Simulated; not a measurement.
# Er2P2O8, a composed functional: a self-consistent calculation at fixed positions

Program: an electronic-structure code (development build), plane waves with its own PAW datasets. The cell is strained, with displaced atoms. It was generated, and needn't be a real material.

## Input

Lengths are in Å, energies in eV and positions fractional. Keys for the starting density, mixing and convergence are left out.

```yaml
crystal:
  lattice:
    - [-3.430782, 3.318205, 2.885599]
    - [3.515885, -3.238694, 2.891988]
    - [3.386472, 3.194384, -2.794765]
  atoms:
    - { symbol: Er, position: [0.885967, 0.135604, 0.753395] }
    - { symbol: Er, position: [0.097991, 0.863575, 0.232556] }
    - { symbol: P, position: [0.623592, 0.374391, 0.255506] }
    - { symbol: P, position: [0.380802, 0.625974, 0.751039] }
    - { symbol: O, position: [0.291077, 0.200107, 0.074738] }
    - { symbol: O, position: [0.221828, 0.643616, 0.933471] }
    - { symbol: O, position: [0.641743, 0.207582, 0.416156] }
    - { symbol: O, position: [0.219699, 0.302719, 0.570806] }
    - { symbol: O, position: [0.725079, 0.80119, 0.946977] }
    - { symbol: O, position: [0.784057, 0.713499, 0.423746] }
    - { symbol: O, position: [0.364793, 0.782467, 0.59145] }
    - { symbol: O, position: [0.789861, 0.351718, 0.077176] }
kpoints:
  mp_grid: { grid: [4, 4, 4], shift: [0.5, 0.5, 0.5] }
magnetization:
  spin_polarized: false
scf:
  occupations: { method: gaussian, width: 0.1044 }
  lower_state_search: "off"
hamiltonian:
  pseudopotentials: { kind: paw }
  xc:
    exchange: { pbe: { weight: 1.0, kappa: 0.521, mu: 0.2199 } }
    correlation: pbe
basis:
  ecutwfc: 420
```

## Result

- Free energy: -30191.7551 eV per cell, -2515.9796 eV per atom (its zero depends on the PAW datasets)
- Energy extrapolated to zero smearing: -30191.5731 eV per cell
- Valence electrons: 102
- k-points at the start of the run: 32
- Spin: not polarised

Electrons near each atom are the smooth valence density's integral over a sphere (radii in Å: Er 1.40, P 1.39, O 0.95). The spheres may overlap, only waves up to 11 Å⁻¹ are summed, and the values aren't ionic charges.

| Atom | Electrons |
|---|---|
| Er 1 | 20.21 |
| Er 2 | 20.33 |
| P 3 | 10.74 |
| P 4 | 11.19 |
| O 5 | 6.05 |
| O 6 | 5.94 |
| O 7 | 6.09 |
| O 8 | 5.97 |
| O 9 | 6.01 |
| O 10 | 5.91 |
| O 11 | 6.14 |
| O 12 | 5.92 |

Long-wave Fourier components of the smooth valence density, as its integral over the cell times exp(-iG·r), in electrons:

| h k l | d, Å | Re | Im |
|---|---|---|---|
| 1 -1 0 | 4.768 | 1.32 | 1.05 |
| 0 0 1 | 4.703 | 3.02 | -0.84 |
| 0 1 0 | 4.493 | 15.5 | 0.19 |
| 1 0 0 | 4.381 | 18.8 | 1.54 |
| 1 0 -1 | 4.366 | 14.1 | 0.38 |
| 0 1 -1 | 4.261 | -14.5 | 1.74 |
| 1 -1 -1 | 3.450 | 43.0 | 0.05 |
| 1 -1 1 | 3.255 | -41.9 | -3.45 |
| 1 1 -1 | 2.887 | -3.31 | -0.99 |
| 0 1 1 | 2.727 | 11.3 | 0.98 |
| 1 -2 0 | 2.722 | -7.83 | -2.36 |
| 2 -1 -1 | 2.694 | 9.14 | 1.08 |
| 1 0 1 | 2.652 | -2.90 | -1.58 |
| 2 -1 0 | 2.648 | -4.46 | -1.57 |

This state isn't known to be the ground state.
